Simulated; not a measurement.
# BaMg2Li2Si2, PBE: a self-consistent calculation at fixed positions

Program: an electronic-structure code (development build), plane waves with its own PAW datasets. The cell is strained, with displaced atoms. It was generated, and needn't be a real material.

## Input

Lengths are in Å, energies in eV and positions fractional. Keys for the starting density, mixing and convergence are left out.

```yaml
crystal:
  lattice:
    - [2.467739, 3.885016, 0.115547]
    - [-2.150202, 3.701686, 0.042156]
    - [-2.116832, 1.345494, 8.483043]
  atoms:
    - { symbol: Ba, position: [0.998848, 0.848514, 0.004199] }
    - { symbol: Mg, position: [0.829699, 0.321348, 0.58307] }
    - { symbol: Mg, position: [0.074902, 0.72486, 0.407123] }
    - { symbol: Li, position: [0.461391, 0.085942, 0.252101] }
    - { symbol: Li, position: [0.639712, 0.816633, 0.699514] }
    - { symbol: Si, position: [0.81095, 0.482809, 0.243444] }
    - { symbol: Si, position: [0.26639, 0.511719, 0.727856] }
kpoints:
  mp_grid: { grid: [5, 5, 2], shift: [0.0, 0.5, 0.0] }
magnetization:
  spin_polarized: false
scf:
  occupations: { method: fermi_dirac }
  lower_state_search: "off"
hamiltonian:
  pseudopotentials: { kind: paw }
  xc: pbe
basis:
  ecutwfc: 420
```

## Result

- Free energy: -11478.3391 eV per cell, -1639.7627 eV per atom (its zero depends on the PAW datasets)
- Energy extrapolated to zero smearing: -11478.3189 eV per cell
- Valence electrons: 44
- k-points at the start of the run: 26
- Spin: not polarised

Electrons near each atom are the smooth valence density's integral over a sphere (radii in Å: Ba 1.40, Mg 1.40, Li 1.40, Si 1.40). The spheres may overlap, only waves up to 11 Å⁻¹ are summed, and the values aren't ionic charges.

| Atom | Electrons |
|---|---|
| Ba 1 | 7.50 |
| Mg 2 | 9.02 |
| Mg 3 | 9.04 |
| Li 4 | 2.90 |
| Li 5 | 2.91 |
| Si 6 | 3.37 |
| Si 7 | 3.21 |

Long-wave Fourier components of the smooth valence density, as its integral over the cell times exp(-iG·r), in electrons:

| h k l | d, Å | Re | Im |
|---|---|---|---|
| 0 0 1 | 8.485 | -8.73 | -0.89 |
| 0 0 2 | 4.243 | 4.25 | -1.96 |
| 1 0 0 | 4.061 | 13.4 | 4.45 |
| 1 0 -1 | 3.834 | 0.05 | -0.86 |
| 0 1 1 | 3.755 | 11.3 | 1.00 |
| 1 1 0 | 3.720 | 5.43 | 5.05 |
| 1 1 1 | 3.665 | 2.34 | 4.80 |
| 0 1 0 | 3.646 | -2.76 | 5.27 |
| 1 0 1 | 3.513 | -7.76 | -5.16 |
| 0 1 2 | 3.256 | -10.4 | 3.95 |
| 1 1 -1 | 3.197 | -8.11 | 0.75 |
| 1 0 -2 | 3.113 | 1.21 | -2.20 |
| 1 1 2 | 3.095 | -2.79 | 1.91 |
| 0 1 -1 | 3.052 | 1.15 | 3.90 |

This state isn't known to be the ground state.
